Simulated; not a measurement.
# N4Er2Co8, PBE: a self-consistent calculation at fixed positions

Program: an electronic-structure code (development build), plane waves with its own PAW datasets. The cell is a known structure type with other elements put in, then strained and with its atoms displaced. It was generated, and needn't be a real material.

## Input

Lengths are in Å, energies in eV and positions fractional. Keys for the starting density, mixing and convergence are left out.

```yaml
crystal:
  lattice:
    - [6.643197, -0.007071, 0.005441]
    - [-0.007071, 6.634705, -0.005221]
    - [0.002833, -0.002719, 3.446906]
  atoms:
    - { symbol: "N", position: [0.222051, 0.790183, 0.998149] }
    - { symbol: "N", position: [0.720923, 0.713612, 0.478151] }
    - { symbol: "N", position: [0.771989, 0.254008, 0.97567] }
    - { symbol: "N", position: [0.258195, 0.27138, 0.450763] }
    - { symbol: Er, position: [0.980927, 0.00613, 0.483092] }
    - { symbol: Er, position: [0.498543, 0.490549, 0.96039] }
    - { symbol: Co, position: [0.365942, 0.075879, 0.968298] }
    - { symbol: Co, position: [0.399656, 0.905844, 0.518534] }
    - { symbol: Co, position: [0.651403, 0.89927, 0.046972] }
    - { symbol: Co, position: [0.595693, 0.182983, 0.425934] }
    - { symbol: Co, position: [0.852878, 0.368361, 0.519141] }
    - { symbol: Co, position: [0.915752, 0.655934, 0.040296] }
    - { symbol: Co, position: [0.13208, 0.594968, 0.502787] }
    - { symbol: Co, position: [0.095441, 0.359446, 0.029553] }
kpoints:
  mp_grid: { grid: [3, 3, 5], shift: [0.5, 0.0, 0.0] }
magnetization:
  spin_polarized: false
scf:
  occupations: { method: fermi_dirac }
  lower_state_search: "off"
hamiltonian:
  pseudopotentials: { kind: paw }
  xc: pbe
basis:
  ecutwfc: 420
```

## Result

- Free energy: -66712.5256 eV per cell, -4765.1804 eV per atom (its zero depends on the PAW datasets)
- Energy extrapolated to zero smearing: -66711.7576 eV per cell
- Valence electrons: 200
- k-points at the start of the run: 23
- Spin: not polarised

Electrons near each atom are the smooth valence density's integral over a sphere (radii in Å: N 1.02, Er 1.40, Co 1.39). The spheres may overlap, only waves up to 11 Å⁻¹ are summed, and the values aren't ionic charges.

| Atom | Electrons |
|---|---|
| N 1 | 4.68 |
| N 2 | 4.67 |
| N 3 | 4.86 |
| N 4 | 4.71 |
| Er 5 | 20.23 |
| Er 6 | 20.15 |
| Co 7 | 17.72 |
| Co 8 | 17.55 |
| Co 9 | 17.17 |
| Co 10 | 17.46 |
| Co 11 | 17.72 |
| Co 12 | 17.21 |
| Co 13 | 17.14 |
| Co 14 | 17.38 |

Long-wave Fourier components of the smooth valence density, as its integral over the cell times exp(-iG·r), in electrons:

| h k l | d, Å | Re | Im |
|---|---|---|---|
| 1 0 0 | 6.643 | 1.61 | 2.90 |
| 0 1 0 | 6.635 | 3.16 | -7.53 |
| 1 -1 0 | 4.699 | -26.2 | -5.07 |
| 1 1 0 | 4.689 | -21.1 | 3.23 |
| 0 0 1 | 3.447 | -0.18 | -8.58 |
| 2 0 0 | 3.322 | 26.4 | 2.36 |
| 0 2 0 | 3.317 | 21.6 | 7.76 |
| 1 0 1 | 3.062 | -10.7 | -6.58 |
| 0 1 -1 | 3.061 | -16.2 | 12.0 |
| 1 0 -1 | 3.058 | -25.5 | 2.66 |
| 0 1 1 | 3.057 | -17.8 | 2.37 |
| 2 -1 0 | 2.973 | 0.66 | 14.5 |
| 1 -2 0 | 2.970 | -0.78 | -9.44 |
| 2 1 0 | 2.968 | -5.73 | 12.0 |

This state isn't known to be the ground state.
